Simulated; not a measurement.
# NaCl, r2SCAN0: a self-consistent calculation at fixed positions

Program: an electronic-structure code (development build), plane waves with its own PAW datasets. The cell is a known structure type with other elements put in, at an estimated volume. It was generated, and needn't be a real material.

## Input

Lengths are in Å, energies in eV and positions fractional. Keys for the starting density, mixing and convergence are left out.

```yaml
crystal:
  lattice:
    - [0.0, 2.949147, 2.949147]
    - [2.949147, 0.0, 2.949147]
    - [2.949147, 2.949147, 0.0]
  atoms:
    - { symbol: Na, position: [0.0, 0.0, 0.0] }
    - { symbol: Cl, position: [0.5, 0.5, 0.5] }
kpoints:
  mp_grid: { grid: [3, 3, 3], shift: [0, 0, 0] }
magnetization:
  spin_polarized: false
scf:
  occupations: { method: gaussian, width: 0.0299 }
hamiltonian:
  pseudopotentials: { kind: paw }
  xc: r2scan0
basis:
  ecutwfc: 500
```

## Result

The hybrid ran on the mesh above. Its free energy and density were then corrected to a 5×5×5 mesh, by adding the change that an r2SCAN run showed between the two meshes.

- Free energy: -2575.8414 eV per cell, -1287.9207 eV per atom (its zero depends on the PAW datasets)
- Valence electrons: 16
- k-points at the start of the run: 4
- Spin: not polarised

Electrons near each atom are the smooth valence density's integral over a sphere (radii in Å: Na 1.40, Cl 1.28). The spheres may overlap, only waves up to 11 Å⁻¹ are summed, and the values aren't ionic charges.

| Atom | Electrons |
|---|---|
| Na 1 | 8.15 |
| Cl 2 | 6.23 |

Long-wave Fourier components of the smooth valence density, as its integral over the cell times exp(-iG·r), in electrons:

| h k l | d, Å | Re | Im |
|---|---|---|---|
| 0 0 1 | 3.405 | 2.77 | 0.00 |
| 0 1 0 | 3.405 | 2.77 | 0.00 |
| 1 0 0 | 3.405 | 2.77 | 0.00 |
| 1 1 1 | 3.405 | 2.77 | 0.00 |
| 0 1 1 | 2.949 | 10.1 | 0.00 |
| 1 0 1 | 2.949 | 10.1 | 0.00 |
| 1 1 0 | 2.949 | 10.1 | 0.00 |
| 1 2 1 | 2.085 | 7.07 | 0.00 |
| 2 1 1 | 2.085 | 7.07 | 0.00 |
| 0 1 -1 | 2.085 | 7.07 | 0.00 |
| 1 0 -1 | 2.085 | 7.07 | 0.00 |
| 1 1 2 | 2.085 | 7.07 | 0.00 |
| 1 -1 0 | 2.085 | 7.07 | 0.00 |
| 0 1 2 | 1.778 | 4.06 | 0.00 |

This state isn't known to be the ground state.
